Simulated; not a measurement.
# O3FeSr, r2SCAN: a self-consistent calculation at fixed positions

Program: an electronic-structure code (development build), plane waves with its own PAW datasets. The cell is a known structure type with other elements put in, at an estimated volume. It was generated, and needn't be a real material.

## Input

Lengths are in Å, energies in eV and positions fractional. Keys for the starting density, mixing and convergence are left out.

```yaml
crystal:
  lattice:
    - [3.82348086, 0.0, 0.0]
    - [0.0, 3.82348086, 0.0]
    - [0.0, 0.0, 3.82348086]
  atoms:
    - { symbol: O, position: [0.5, 0.0, 0.0] }
    - { symbol: O, position: [0.0, 0.5, 0.0] }
    - { symbol: O, position: [0.0, 0.0, 0.5] }
    - { symbol: Fe, position: [0.0, 0.0, 0.0] }
    - { symbol: Sr, position: [0.5, 0.5, 0.5] }
kpoints:
  mp_grid: { grid: [5, 5, 5], shift: [0.0, 0.0, 0.0] }
magnetization:
  spin_polarized: false
scf:
  occupations: { method: fermi_dirac, width: 0.0346 }
  lower_state_search: "off"
hamiltonian:
  pseudopotentials: { kind: paw }
  xc: r2scan
basis:
  ecutwfc: 500
```

## Result

- Free energy: -9748.5673 eV per cell, -1949.7135 eV per atom (its zero depends on the PAW datasets)
- Energy extrapolated to zero smearing: -9748.5369 eV per cell
- Valence electrons: 44
- k-points at the start of the run: 10
- Spin: not polarised

Electrons near each atom are the smooth valence density's integral over a sphere (radii in Å: O 0.95, Fe 1.40, Sr 1.40). The spheres may overlap, only waves up to 11 Å⁻¹ are summed, and the values aren't ionic charges.

| Atom | Electrons |
|---|---|
| O 1 | 5.70 |
| O 2 | 5.70 |
| O 3 | 5.70 |
| Fe 4 | 16.80 |
| Sr 5 | 8.07 |

Long-wave Fourier components of the smooth valence density, as its integral over the cell times exp(-iG·r), in electrons:

| h k l | d, Å | Re | Im |
|---|---|---|---|
| 0 0 1 | 3.824 | 11.7 | 0.00 |
| 0 1 0 | 3.824 | 11.7 | 0.00 |
| 1 0 0 | 3.824 | 11.7 | 0.00 |
| 0 1 1 | 2.704 | 10.4 | 0.00 |
| 0 1 -1 | 2.704 | 10.4 | 0.00 |
| 1 0 1 | 2.704 | 10.4 | 0.00 |
| 1 0 -1 | 2.704 | 10.4 | 0.00 |
| 1 1 0 | 2.704 | 10.4 | 0.00 |
| 1 -1 0 | 2.704 | 10.4 | 0.00 |
| 1 1 1 | 2.208 | -4.07 | 0.00 |
| 1 1 -1 | 2.208 | -4.07 | 0.00 |
| 1 -1 1 | 2.208 | -4.07 | 0.00 |
| 1 -1 -1 | 2.208 | -4.07 | 0.00 |
| 0 0 2 | 1.912 | 18.4 | 0.00 |

This state isn't known to be the ground state.
